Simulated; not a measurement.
# Bi4Cl4S4, a composed functional: a self-consistent calculation at fixed positions

Program: an electronic-structure code (development build), plane waves with its own PAW datasets. The cell matches entry 1535791 of the Crystallography Open Database, at 1.046 times its volume per atom.

## Input

Lengths are in Å, energies in eV and positions fractional. Keys for the starting density, mixing and convergence are left out.

```yaml
crystal:
  lattice:
    - [7.81635246, 0.0, 0.0]
    - [0.0, 10.0191427, 0.0]
    - [0.0, 0.0, 4.06044284]
  atoms:
    - { symbol: Bi, position: [0.14, 0.138, 0.25] }
    - { symbol: Bi, position: [0.86, 0.862, 0.75] }
    - { symbol: Bi, position: [0.64, 0.362, 0.25] }
    - { symbol: Bi, position: [0.36, 0.638, 0.75] }
    - { symbol: Cl, position: [0.5, 0.79, 0.25] }
    - { symbol: Cl, position: [0.5, 0.21, 0.75] }
    - { symbol: Cl, position: [0.0, 0.71, 0.25] }
    - { symbol: Cl, position: [0.0, 0.29, 0.75] }
    - { symbol: S, position: [0.77, 0.04, 0.25] }
    - { symbol: S, position: [0.23, 0.96, 0.75] }
    - { symbol: S, position: [0.27, 0.46, 0.25] }
    - { symbol: S, position: [0.73, 0.54, 0.75] }
kpoints:
  mp_grid: { grid: [3, 2, 5], shift: [0.5, 0.5, 0.5] }
magnetization:
  spin_polarized: false
scf:
  occupations: { method: methfessel_paxton, width: 0.2041 }
  lower_state_search: "off"
hamiltonian:
  pseudopotentials: { kind: paw }
  xc: { exchange: { rpbe: 0.75, b88: 0.25 }, correlation: pbesol }
basis:
  ecutwfc: 420
```

## Result

- Free energy: -57727.0851 eV per cell, -4810.5904 eV per atom (its zero depends on the PAW datasets)
- Energy extrapolated to zero smearing: -57727.0851 eV per cell
- Valence electrons: 112
- k-points at the start of the run: 6
- Spin: not polarised

Electrons near each atom are the smooth valence density's integral over a sphere (radii in Å: Bi 1.40, Cl 1.28, S 1.32). The spheres may overlap, only waves up to 11 Å⁻¹ are summed, and the values aren't ionic charges.

| Atom | Electrons |
|---|---|
| Bi 1 | 12.55 |
| Bi 2 | 12.55 |
| Bi 3 | 12.55 |
| Bi 4 | 12.55 |
| Cl 5 | 6.22 |
| Cl 6 | 6.22 |
| Cl 7 | 6.22 |
| Cl 8 | 6.22 |
| S 9 | 5.16 |
| S 10 | 5.16 |
| S 11 | 5.16 |
| S 12 | 5.16 |

Long-wave Fourier components of the smooth valence density, as its integral over the cell times exp(-iG·r), in electrons:

| h k l | d, Å | Re | Im |
|---|---|---|---|
| 1 1 0 | 6.163 | 16.9 | 0.00 |
| 1 -1 0 | 6.163 | 16.9 | 0.00 |
| 0 2 0 | 5.010 | -10.8 | 0.00 |
| 1 2 0 | 4.218 | -23.6 | 0.00 |
| 1 -2 0 | 4.218 | 23.6 | 0.00 |
| 2 0 0 | 3.908 | -3.00 | 0.00 |
| 0 1 1 | 3.763 | -14.8 | 0.00 |
| 0 1 -1 | 3.763 | 14.8 | 0.00 |
| 2 1 0 | 3.641 | -27.1 | 0.00 |
| 2 -1 0 | 3.641 | 27.1 | 0.00 |
| 1 1 1 | 3.391 | -5.29 | 0.00 |
| 1 1 -1 | 3.391 | 5.29 | 0.00 |
| 1 -1 1 | 3.391 | -5.29 | 0.00 |
| 1 -1 -1 | 3.391 | 5.29 | 0.00 |

This state isn't known to be the ground state.
